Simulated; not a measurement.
# Be2H8F2, PBE: a self-consistent calculation at fixed positions

Program: an electronic-structure code (development build), plane waves with its own PAW datasets. The cell is a known structure type with other elements put in, at an estimated volume. It was generated, and needn't be a real material.

## Input

Lengths are in Å, energies in eV and positions fractional. Keys for the starting density, mixing and convergence are left out.

```yaml
crystal:
  lattice:
    - [4.467581, 0.0, 0.0]
    - [-2.233791, 3.86904, 0.0]
    - [0.0, 0.0, 7.20896]
  atoms:
    - { symbol: Be, position: [0.3333, 0.6667, 0.3735] }
    - { symbol: Be, position: [0.6666, 0.3333, 0.8735] }
    - { symbol: H, position: [0.3333, 0.6667, 0.2308] }
    - { symbol: H, position: [0.6666, 0.3333, 0.7308] }
    - { symbol: H, position: [0.4583, 0.5417, 0.4214] }
    - { symbol: H, position: [0.9166, 0.4583, 0.9214] }
    - { symbol: H, position: [0.4583, 0.9166, 0.4214] }
    - { symbol: H, position: [0.5417, 0.4583, 0.9214] }
    - { symbol: H, position: [0.0834, 0.5417, 0.4214] }
    - { symbol: H, position: [0.5417, 0.0834, 0.9214] }
    - { symbol: F, position: [0.3333, 0.6667, 0.0] }
    - { symbol: F, position: [0.6666, 0.3333, 0.5] }
kpoints:
  mp_grid: { grid: [5, 5, 3], shift: [0.0, 0.0, 0.0] }
magnetization:
  spin_polarized: false
scf:
  occupations: { method: fermi_dirac }
  lower_state_search: "off"
hamiltonian:
  pseudopotentials: { kind: paw }
  xc: pbe
basis:
  ecutwfc: 420
```

## Result

- Free energy: -1900.1172 eV per cell, -158.3431 eV per atom (its zero depends on the PAW datasets)
- Energy extrapolated to zero smearing: -1899.9001 eV per cell
- Valence electrons: 26
- k-points at the start of the run: 24
- Spin: not polarised

Electrons near each atom are the smooth valence density's integral over a sphere (radii in Å: Be 1.31, H 0.66, F 0.96). The spheres may overlap, only waves up to 11 Å⁻¹ are summed, and the values aren't ionic charges.

| Atom | Electrons |
|---|---|
| Be 1 | 3.96 |
| Be 2 | 3.96 |
| H 3 | 0.73 |
| H 4 | 0.73 |
| H 5 | 0.74 |
| H 6 | 0.74 |
| H 7 | 0.74 |
| H 8 | 0.74 |
| H 9 | 0.74 |
| H 10 | 0.74 |
| F 11 | 6.43 |
| F 12 | 6.43 |

Long-wave Fourier components of the smooth valence density, as its integral over the cell times exp(-iG·r), in electrons:

| h k l | d, Å | Re | Im |
|---|---|---|---|
| 0 1 0 | 3.869 | -9.40 | 0.00 |
| 1 -1 0 | 3.869 | -9.40 | 0.00 |
| 1 0 0 | 3.869 | -9.40 | 0.00 |
| 0 0 2 | 3.604 | 12.6 | 5.32 |
| 0 1 1 | 3.409 | 3.03 | 7.56 |
| 0 1 -1 | 3.409 | -3.03 | 7.56 |
| 1 0 1 | 3.409 | -3.02 | -7.56 |
| 1 0 -1 | 3.409 | 3.03 | -7.56 |
| 1 -1 1 | 3.409 | 3.02 | 7.56 |
| 1 -1 -1 | 3.409 | -3.03 | 7.56 |
| 0 1 2 | 2.637 | -5.02 | -1.48 |
| 0 1 -2 | 2.637 | -5.02 | 1.48 |
| 1 0 2 | 2.637 | -5.02 | -1.48 |
| 1 0 -2 | 2.637 | -5.02 | 1.48 |

This state isn't known to be the ground state.
